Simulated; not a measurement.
# NI3Pd, PBE with spin-orbit coupling: a self-consistent calculation at fixed positions

Program: an electronic-structure code (development build), plane waves with its own PAW datasets. The cell is a known structure type with other elements put in, then strained and with its atoms displaced. It was generated, and needn't be a real material.

## Input

Lengths are in Å, energies in eV and positions fractional. Keys for the starting density, mixing and convergence are left out.

```yaml
crystal:
  lattice:
    - [5.302836, 0.012098, -0.006283]
    - [0.012098, 5.171363, -0.019099]
    - [-0.006283, -0.019099, 5.252618]
  atoms:
    - { symbol: "N", position: [0.007683, 0.984763, 0.008447] }
    - { symbol: I, position: [0.987255, 0.493121, 0.537426] }
    - { symbol: I, position: [0.493868, 0.995756, 0.516964] }
    - { symbol: I, position: [0.504344, 0.48577, 0.016317] }
    - { symbol: Pd, position: [0.492223, 0.508135, 0.531327], spin: 1, spin_axis: [-0.19588, 0.49632, 0.84576] }
kpoints:
  mp_grid: { grid: [4, 4, 4], shift: [0.0, 0.5, 0.5] }
magnetization:
  noncollinear: true
  spin_orbit: true
scf:
  occupations: { method: fermi_dirac }
hamiltonian:
  pseudopotentials: { kind: paw_fr }
  xc: pbe
basis:
  ecutwfc: 420
```

## Result

- Free energy: -29901.1341 eV per cell, -5980.2268 eV per atom (its zero depends on the PAW datasets)
- Energy extrapolated to zero smearing: -29901.0708 eV per cell
- Valence electrons: 74
- k-points at the start of the run: 64
- Spin: spinor wavefunctions
- Total spin moment of the cell: about (-0.1, -2.2, -1.8) μB

Electrons near each atom are the smooth valence density's integral over a sphere (radii in Å: N 1.02, I 1.40, Pd 1.40). The spheres may overlap, only waves up to 11 Å⁻¹ are summed, and the values aren't ionic charges. The spin moments are the program's own, under a smooth weight round each atom that overlaps its neighbours', so an atom can show some of a neighbour's spin and they needn't add up to the total.

| Atom | Electrons | Spin moment (x, y, z), μB |
|---|---|---|
| N 1 | 4.07 | -0.11, -1.76, -1.47 |
| I 2 | 15.07 | 0.00, -0.01, -0.01 |
| I 3 | 15.11 | 0.00, 0.00, 0.00 |
| I 4 | 15.09 | 0.00, -0.01, -0.01 |
| Pd 5 | 17.54 | 0.00, 0.00, 0.00 |

Long-wave Fourier components of the smooth valence density, as its integral over the cell times exp(-iG·r), in electrons:

| h k l | d, Å | Re | Im |
|---|---|---|---|
| 1 0 0 | 5.303 | -25.1 | 0.01 |
| 0 0 1 | 5.253 | -24.3 | 6.08 |
| 0 1 0 | 5.171 | -24.8 | -0.28 |
| 1 0 -1 | 3.736 | 5.29 | 0.42 |
| 1 0 1 | 3.727 | 5.25 | 0.20 |
| 1 1 0 | 3.711 | 5.27 | -1.36 |
| 0 1 -1 | 3.699 | 4.85 | 1.89 |
| 1 -1 0 | 3.694 | 5.00 | -1.14 |
| 0 1 1 | 3.672 | 4.55 | -4.25 |
| 1 1 -1 | 3.041 | 21.3 | 5.04 |
| 1 -1 1 | 3.026 | 21.4 | -4.66 |
| 1 1 1 | 3.021 | 22.1 | 0.36 |
| 1 -1 -1 | 3.016 | 21.9 | 0.05 |
| 2 0 0 | 2.651 | 40.0 | 2.39 |

This state isn't known to be the ground state.
